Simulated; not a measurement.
# Gd4C4B3, a composed functional: a self-consistent calculation at fixed positions

Program: an electronic-structure code (development build), plane waves with its own PAW datasets. The cell is disordered. It was generated, and needn't be a real material.

## Input

Lengths are in Å, energies in eV and positions fractional. Keys for the starting density, mixing and convergence are left out.

```yaml
crystal:
  lattice:
    - [5.786916, -0.434299, -0.039163]
    - [-0.540329, 5.179312, 0.554822]
    - [-0.79789, 0.312897, 5.746034]
  atoms:
    - { symbol: Gd, position: [0.46441, 0.551779, 0.366755] }
    - { symbol: Gd, position: [0.2858, 0.024174, 0.989206] }
    - { symbol: Gd, position: [0.781254, 0.15963, 0.732719] }
    - { symbol: Gd, position: [0.016538, 0.741212, 0.520784] }
    - { symbol: C, position: [0.515174, 0.72496, 0.751042] }
    - { symbol: C, position: [0.091502, 0.225358, 0.376705] }
    - { symbol: C, position: [0.270699, 0.506579, 0.865225] }
    - { symbol: C, position: [0.384517, 0.068375, 0.502132] }
    - { symbol: B, position: [0.725139, 0.984587, 0.227443] }
    - { symbol: B, position: [0.575827, 0.45262, 0.984786] }
    - { symbol: B, position: [0.842749, 0.715959, 0.976233] }
kpoints:
  mp_grid: { grid: [3, 4, 3], shift: [0.0, 0.5, 0.0] }
magnetization:
  spin_polarized: false
scf:
  occupations: { method: fermi_dirac }
  lower_state_search: "off"
hamiltonian:
  pseudopotentials: { kind: paw }
  xc: { exchange: { rpbe: 0.25, pbe: 0.75 }, correlation: pbesol }
basis:
  ecutwfc: 420
```

## Result

- Free energy: -38831.2018 eV per cell, -3530.1093 eV per atom (its zero depends on the PAW datasets)
- Energy extrapolated to zero smearing: -38829.8404 eV per cell
- Valence electrons: 97
- k-points at the start of the run: 18
- Spin: not polarised

Electrons near each atom are the smooth valence density's integral over a sphere (radii in Å: Gd 1.40, C 1.06, B 1.15). The spheres may overlap, only waves up to 11 Å⁻¹ are summed, and the values aren't ionic charges.

| Atom | Electrons |
|---|---|
| Gd 1 | 16.05 |
| Gd 2 | 15.94 |
| Gd 3 | 16.00 |
| Gd 4 | 16.04 |
| C 5 | 3.61 |
| C 6 | 3.35 |
| C 7 | 3.57 |
| C 8 | 3.45 |
| B 9 | 2.34 |
| B 10 | 2.85 |
| B 11 | 2.50 |

Long-wave Fourier components of the smooth valence density, as its integral over the cell times exp(-iG·r), in electrons:

| h k l | d, Å | Re | Im |
|---|---|---|---|
| 0 0 1 | 5.681 | -10.1 | 8.56 |
| 1 0 0 | 5.669 | -4.89 | -6.58 |
| 0 1 0 | 5.095 | 6.99 | 5.15 |
| 1 0 -1 | 4.280 | 3.42 | -15.9 |
| 1 -1 0 | 4.123 | 3.18 | -5.51 |
| 0 1 1 | 4.112 | 21.4 | 0.12 |
| 1 0 1 | 3.791 | -18.6 | 1.86 |
| 1 -1 -1 | 3.728 | -0.18 | 12.2 |
| 0 1 -1 | 3.538 | 6.18 | -21.9 |
| 1 1 0 | 3.526 | 15.5 | 2.87 |
| 1 -1 1 | 3.048 | -4.84 | -19.0 |
| 1 1 1 | 3.035 | -14.5 | -12.6 |
| 1 1 -1 | 2.958 | -4.08 | -18.6 |
| 0 0 2 | 2.841 | 9.96 | 11.1 |

This state isn't known to be the ground state.
